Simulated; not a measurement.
# Ge2O10Rb2P2, LDA: a self-consistent calculation at fixed positions

Program: an electronic-structure code (development build), plane waves with its own PAW datasets. The cell is a known structure type with other elements put in, at an estimated volume. It was generated, and needn't be a real material.

## Input

Lengths are in Å, energies in eV and positions fractional. Keys for the starting density, mixing and convergence are left out.

```yaml
crystal:
  lattice:
    - [3.504023, 4.632745, 0.0]
    - [3.504023, -4.632745, 0.0]
    - [3.137785, 0.0, -6.840908]
  atoms:
    - { symbol: Ge, position: [0.3138, 0.6862, 0.75] }
    - { symbol: Ge, position: [0.6862, 0.3138, 0.25] }
    - { symbol: O, position: [0.6297, 0.7581, 0.5891] }
    - { symbol: O, position: [0.2419, 0.3703, 0.9109] }
    - { symbol: O, position: [0.3703, 0.2419, 0.4109] }
    - { symbol: O, position: [0.7581, 0.6297, 0.0891] }
    - { symbol: Rb, position: [0.3337, 0.6663, 0.25] }
    - { symbol: Rb, position: [0.6663, 0.3337, 0.75] }
    - { symbol: P, position: [0.0, 0.0, 0.0] }
    - { symbol: P, position: [0.0, 0.0, 0.5] }
    - { symbol: O, position: [0.3107, 0.9075, 0.8845] }
    - { symbol: O, position: [0.0925, 0.6893, 0.6155] }
    - { symbol: O, position: [0.6893, 0.0925, 0.1155] }
    - { symbol: O, position: [0.9075, 0.3107, 0.3845] }
    - { symbol: O, position: [0.0772, 0.9228, 0.25] }
    - { symbol: O, position: [0.9228, 0.0772, 0.75] }
kpoints:
  mp_grid: { grid: [4, 4, 3], shift: [0.5, 0.5, 0.0] }
magnetization:
  spin_polarized: false
scf:
  occupations: { method: fermi_dirac }
  lower_state_search: "off"
hamiltonian:
  pseudopotentials: { kind: paw }
  xc: lda
basis:
  ecutwfc: 420
```

## Result

- Free energy: -21770.1866 eV per cell, -1360.6367 eV per atom (its zero depends on the PAW datasets)
- Energy extrapolated to zero smearing: -21770.1744 eV per cell
- Valence electrons: 116
- k-points at the start of the run: 16
- Spin: not polarised

Electrons near each atom are the smooth valence density's integral over a sphere (radii in Å: Ge 1.40, O 0.95, Rb 1.40, P 1.39). The spheres may overlap, only waves up to 11 Å⁻¹ are summed, and the values aren't ionic charges.

| Atom | Electrons |
|---|---|
| Ge 1 | 14.32 |
| Ge 2 | 14.32 |
| O 3 | 5.60 |
| O 4 | 5.60 |
| O 5 | 5.60 |
| O 6 | 5.60 |
| Rb 7 | 7.66 |
| Rb 8 | 7.66 |
| P 9 | 4.46 |
| P 10 | 4.46 |
| O 11 | 5.59 |
| O 12 | 5.59 |
| O 13 | 5.59 |
| O 14 | 5.59 |
| O 15 | 5.48 |
| O 16 | 5.48 |

Long-wave Fourier components of the smooth valence density, as its integral over the cell times exp(-iG·r), in electrons:

| h k l | d, Å | Re | Im |
|---|---|---|---|
| 0 1 0 | 5.249 | -1.89 | 0.00 |
| 1 0 0 | 5.249 | -1.89 | 0.00 |
| 0 1 1 | 5.095 | -14.2 | 0.00 |
| 1 0 1 | 5.095 | 14.2 | 0.00 |
| 1 -1 0 | 4.633 | -13.2 | 0.00 |
| 1 -1 1 | 3.836 | -14.0 | 0.00 |
| 1 -1 -1 | 3.836 | 14.0 | 0.00 |
| 0 1 -1 | 3.608 | 19.2 | 0.00 |
| 1 0 -1 | 3.608 | -19.2 | 0.00 |
| 0 1 2 | 3.461 | 24.6 | 0.00 |
| 1 0 2 | 3.461 | 24.6 | 0.00 |
| 0 0 2 | 3.421 | -25.3 | 0.00 |
| 1 1 0 | 3.185 | 30.4 | 0.00 |
| 1 1 2 | 3.050 | -32.3 | 0.00 |

This state isn't known to be the ground state.
